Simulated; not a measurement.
# C2OsSc6, r2SCAN: a self-consistent calculation at fixed positions

Program: an electronic-structure code (development build), plane waves with its own PAW datasets. The cell is a known structure type with other elements put in, at an estimated volume. It was generated, and needn't be a real material.

## Input

Lengths are in Å, energies in eV and positions fractional. Keys for the starting density, mixing and convergence are left out.

```yaml
crystal:
  lattice:
    - [6.97418717, 0.0, 0.0]
    - [-3.48709308, 6.03982638, 0.0]
    - [0.0, 0.0, 3.53327105]
  atoms:
    - { symbol: C, position: [0.3333, 0.6667, 0.0] }
    - { symbol: C, position: [0.6667, 0.3333, 0.0] }
    - { symbol: Os, position: [0.0, 0.0, 0.5] }
    - { symbol: Sc, position: [0.6126, 0.0, 0.5] }
    - { symbol: Sc, position: [0.3874, 0.3874, 0.5] }
    - { symbol: Sc, position: [0.0, 0.6126, 0.5] }
    - { symbol: Sc, position: [0.2386, 0.0, 0.0] }
    - { symbol: Sc, position: [0.7614, 0.7614, 0.0] }
    - { symbol: Sc, position: [0.0, 0.2386, 0.0] }
kpoints:
  mp_grid: { grid: [3, 3, 5], shift: [0.0, 0.0, 0.5] }
magnetization:
  spin_polarized: false
scf:
  occupations: { method: methfessel_paxton, width: 0.046 }
  lower_state_search: "off"
hamiltonian:
  pseudopotentials: { kind: paw }
  xc: r2scan
basis:
  ecutwfc: 500
```

## Result

- Free energy: -24741.8924 eV per cell, -2749.0992 eV per atom (its zero depends on the PAW datasets)
- Energy extrapolated to zero smearing: -24741.8921 eV per cell
- Valence electrons: 90
- k-points at the start of the run: 12
- Spin: not polarised

Electrons near each atom are the smooth valence density's integral over a sphere (radii in Å: C 1.06, Os 1.40, Sc 1.40). The spheres may overlap, only waves up to 11 Å⁻¹ are summed, and the values aren't ionic charges.

| Atom | Electrons |
|---|---|
| C 1 | 3.37 |
| C 2 | 3.37 |
| Os 3 | 15.71 |
| Sc 4 | 9.56 |
| Sc 5 | 9.56 |
| Sc 6 | 9.56 |
| Sc 7 | 10.11 |
| Sc 8 | 10.11 |
| Sc 9 | 10.11 |

Long-wave Fourier components of the smooth valence density, as its integral over the cell times exp(-iG·r), in electrons:

| h k l | d, Å | Re | Im |
|---|---|---|---|
| 0 1 0 | 6.040 | 16.2 | 0.00 |
| 1 0 0 | 6.040 | 16.2 | 0.00 |
| 1 -1 0 | 6.040 | 16.2 | 0.00 |
| 0 0 1 | 3.533 | -4.99 | 0.00 |
| 1 1 0 | 3.487 | 0.53 | 3.07 |
| 2 -1 0 | 3.487 | 0.53 | -3.07 |
| 1 -2 0 | 3.487 | 0.53 | 3.07 |
| 0 1 1 | 3.050 | -1.13 | 0.00 |
| 0 1 -1 | 3.050 | -1.13 | 0.00 |
| 1 0 1 | 3.050 | -1.13 | 0.00 |
| 1 0 -1 | 3.050 | -1.13 | 0.00 |
| 1 -1 1 | 3.050 | -1.13 | 0.00 |
| 1 -1 -1 | 3.050 | -1.13 | 0.00 |
| 0 2 0 | 3.020 | 8.74 | 0.00 |

This state isn't known to be the ground state.
